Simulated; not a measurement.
# CaCr2Dy2, BLYP +U: a self-consistent calculation at fixed positions

Program: an electronic-structure code (development build), plane waves with its own PAW datasets. The cell is a known structure type with other elements put in, at an estimated volume. It was generated, and needn't be a real material.

## Input

Lengths are in Å, energies in eV and positions fractional. Keys for the starting density, mixing and convergence are left out.

```yaml
crystal:
  lattice:
    - [2.232882, 3.86746, 0.0]
    - [-2.232882, 3.86746, 0.0]
    - [0.0, 0.0, 7.725881]
  symmetry: { detect: false, time_reversal: true }
  atoms:
    - { symbol: Ca, position: [0.0, 0.0, 0.0] }
    - { symbol: Cr, position: [0.3333, 0.3334, 0.63] }
    - { symbol: Cr, position: [0.6667, 0.6666, 0.37] }
    - { symbol: Dy, position: [0.3333, 0.3334, 0.27] }
    - { symbol: Dy, position: [0.6667, 0.6666, 0.73] }
kpoints:
  mp_grid: { grid: [5, 5, 3], shift: [0.0, 0.0, 0.5] }
magnetization:
  spin_polarized: false
scf:
  occupations: { method: methfessel_paxton, width: 0.0216 }
hamiltonian:
  pseudopotentials: { kind: paw }
  xc: blyp
  hubbard:
    projectors: all-electron-ortho-atomic
    sites: [{ species: Cr, l: d, u_eff: 2.14 }]
basis:
  ecutwfc: 420
```

## Result

- Free energy: -29828.3355 eV per cell, -5965.6671 eV per atom (its zero depends on the PAW datasets)
- Energy extrapolated to zero smearing: -29828.3354 eV per cell
- Valence electrons: 78
- k-points at the start of the run: 38
- Spin: not polarised

Electrons near each atom are the smooth valence density's integral over a sphere (radii in Å: Ca 1.40, Cr 1.40, Dy 1.40). The spheres may overlap, only waves up to 11 Å⁻¹ are summed, and the values aren't ionic charges.

| Atom | Electrons |
|---|---|
| Ca 1 | 8.48 |
| Cr 2 | 13.20 |
| Cr 3 | 13.20 |
| Dy 4 | 18.14 |
| Dy 5 | 18.14 |

Eigenvalues of the Hubbard occupation matrices (for one spin):

- Cr 2 3d: 0.19 0.22 0.68 0.71 0.76
- Cr 3 3d: 0.19 0.22 0.68 0.71 0.76

Long-wave Fourier components of the smooth valence density, as its integral over the cell times exp(-iG·r), in electrons:

| h k l | d, Å | Re | Im |
|---|---|---|---|
| 0 0 1 | 7.726 | -13.7 | 0.00 |
| 0 1 0 | 3.868 | -18.9 | 0.00 |
| 1 0 0 | 3.868 | -18.9 | 0.00 |
| 1 1 0 | 3.868 | -18.9 | 0.00 |
| 0 0 2 | 3.863 | -23.2 | 0.00 |
| 0 1 1 | 3.458 | 4.06 | -0.01 |
| 0 1 -1 | 3.458 | 25.8 | 0.00 |
| 1 0 1 | 3.458 | 4.05 | 0.00 |
| 1 0 -1 | 3.458 | 25.8 | 0.00 |
| 1 1 1 | 3.458 | 25.8 | 0.00 |
| 1 1 -1 | 3.458 | 4.04 | -0.01 |
| 0 1 2 | 2.733 | 7.20 | 0.00 |
| 0 1 -2 | 2.733 | 27.1 | -0.02 |
| 1 0 2 | 2.733 | 7.20 | 0.00 |

This state isn't known to be the ground state.
